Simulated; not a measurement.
# O, r2SCAN: a self-consistent calculation at fixed positions

Program: an electronic-structure code (development build), plane waves with its own PAW datasets. The system is an isolated atom, molecule or cluster in a periodic box.

## Input

Lengths are in Å, energies in eV and positions fractional. Keys for the starting density, mixing and convergence are left out.

```yaml
crystal:
  lattice:
    - [9.18632, 0.0, 0.0]
    - [0.0, 10.495774, 0.0]
    - [0.0, 0.0, 10.524059]
  atoms:
    - { symbol: O, position: [0.222425, 0.21495, 0.996243] }
kpoints:
  mp_grid: { grid: [1, 1, 1], shift: [0.0, 0.0, 0.0] }
magnetization:
  spin_polarized: false
scf:
  occupations: { method: fermi_dirac }
  lower_state_search: "off"
hamiltonian:
  pseudopotentials: { kind: paw }
  xc: r2scan
basis:
  ecutwfc: 500
```

## Result

- Free energy: -560.6442 eV per cell, -560.6442 eV per atom (its zero depends on the PAW datasets)
- Energy extrapolated to zero smearing: -560.4533 eV per cell
- Valence electrons: 6
- k-points at the start of the run: 1
- Spin: not polarised

Electrons near each atom are the smooth valence density's integral over a sphere (radii in Å: O 0.95). The spheres may overlap, only waves up to 11 Å⁻¹ are summed, and the values aren't ionic charges.

| Atom | Electrons |
|---|---|
| O 1 | 5.02 |

Long-wave Fourier components of the smooth valence density, as its integral over the cell times exp(-iG·r), in electrons:

| h k l | d, Å | Re | Im |
|---|---|---|---|
| 0 0 1 | 10.524 | 5.81 | 0.14 |
| 0 1 0 | 10.496 | 1.27 | -5.67 |
| 1 0 0 | 9.186 | 0.99 | -5.67 |
| 0 1 1 | 7.432 | 1.36 | -5.46 |
| 0 1 -1 | 7.432 | 1.10 | -5.52 |
| 1 0 1 | 6.921 | 1.09 | -5.47 |
| 1 0 -1 | 6.921 | 0.83 | -5.51 |
| 1 1 0 | 6.913 | -5.15 | -2.14 |
| 1 -1 0 | 6.913 | 5.57 | -0.26 |
| 1 1 1 | 5.778 | -4.95 | -2.19 |
| 1 1 -1 | 5.778 | -5.04 | -1.96 |
| 1 -1 1 | 5.778 | 5.41 | -0.13 |
| 1 -1 -1 | 5.778 | 5.40 | -0.38 |
| 0 0 2 | 5.262 | 5.29 | 0.25 |

This state isn't known to be the ground state.
